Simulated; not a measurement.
# Ge4N4O2, a composed functional: a self-consistent calculation at fixed positions

Program: an electronic-structure code (development build), plane waves with its own PAW datasets. The cell matches entry 1001310 of the Crystallography Open Database, at 1.023 times its volume per atom.

## Input

Lengths are in Å, energies in eV and positions fractional. Keys for the starting density, mixing and convergence are left out.

```yaml
crystal:
  lattice:
    - [4.678288, 2.886968, 0.0]
    - [4.678288, -2.886968, 0.0]
    - [0.0, 0.0, -5.127125]
  atoms:
    - { symbol: Ge, position: [0.321, 0.029, 0.648] }
    - { symbol: Ge, position: [0.679, 0.971, 0.148] }
    - { symbol: Ge, position: [0.971, 0.679, 0.648] }
    - { symbol: Ge, position: [0.029, 0.321, 0.148] }
    - { symbol: "N", position: [0.341, 0.063, 0.302] }
    - { symbol: "N", position: [0.659, 0.937, 0.802] }
    - { symbol: "N", position: [0.937, 0.659, 0.302] }
    - { symbol: "N", position: [0.063, 0.341, 0.802] }
    - { symbol: O, position: [0.265, 0.735, 0.77] }
    - { symbol: O, position: [0.735, 0.265, 0.27] }
kpoints:
  mp_grid: { grid: [4, 4, 4], shift: [0.0, 0.0, 0.5] }
magnetization:
  spin_polarized: false
scf:
  occupations: { method: gaussian, width: 0.2213 }
  lower_state_search: "off"
hamiltonian:
  pseudopotentials: { kind: paw }
  xc:
    exchange: { pbe: { weight: 1.0, kappa: 0.853, mu: 0.1615 } }
    correlation: pbe
basis:
  ecutwfc: 420
```

## Result

- Free energy: -19715.6375 eV per cell, -1971.5638 eV per atom (its zero depends on the PAW datasets)
- Energy extrapolated to zero smearing: -19715.6375 eV per cell
- Valence electrons: 88
- k-points at the start of the run: 14
- Spin: not polarised

Electrons near each atom are the smooth valence density's integral over a sphere (radii in Å: Ge 1.40, N 1.02, O 0.95). The spheres may overlap, only waves up to 11 Å⁻¹ are summed, and the values aren't ionic charges.

| Atom | Electrons |
|---|---|
| Ge 1 | 14.26 |
| Ge 2 | 14.26 |
| Ge 3 | 14.26 |
| Ge 4 | 14.26 |
| N 5 | 5.14 |
| N 6 | 5.14 |
| N 7 | 5.14 |
| N 8 | 5.14 |
| O 9 | 5.64 |
| O 10 | 5.64 |

Long-wave Fourier components of the smooth valence density, as its integral over the cell times exp(-iG·r), in electrons:

| h k l | d, Å | Re | Im |
|---|---|---|---|
| 0 1 0 | 4.914 | 15.1 | 0.00 |
| 1 0 0 | 4.914 | 15.1 | 0.00 |
| 1 1 0 | 4.678 | -30.4 | 0.00 |
| 0 1 1 | 3.547 | -18.1 | -8.75 |
| 0 1 -1 | 3.547 | 18.1 | -8.75 |
| 1 0 1 | 3.547 | 18.1 | 8.75 |
| 1 0 -1 | 3.547 | -18.1 | 8.75 |
| 1 -1 0 | 2.887 | -20.7 | 0.00 |
| 1 2 0 | 2.744 | -29.1 | 0.00 |
| 2 1 0 | 2.744 | -29.1 | 0.00 |
| 0 0 2 | 2.564 | -27.4 | -24.0 |
| 1 -1 1 | 2.516 | 14.2 | 23.9 |
| 1 -1 -1 | 2.516 | -14.2 | 23.9 |
| 0 2 0 | 2.457 | -0.77 | 0.00 |

This state isn't known to be the ground state.
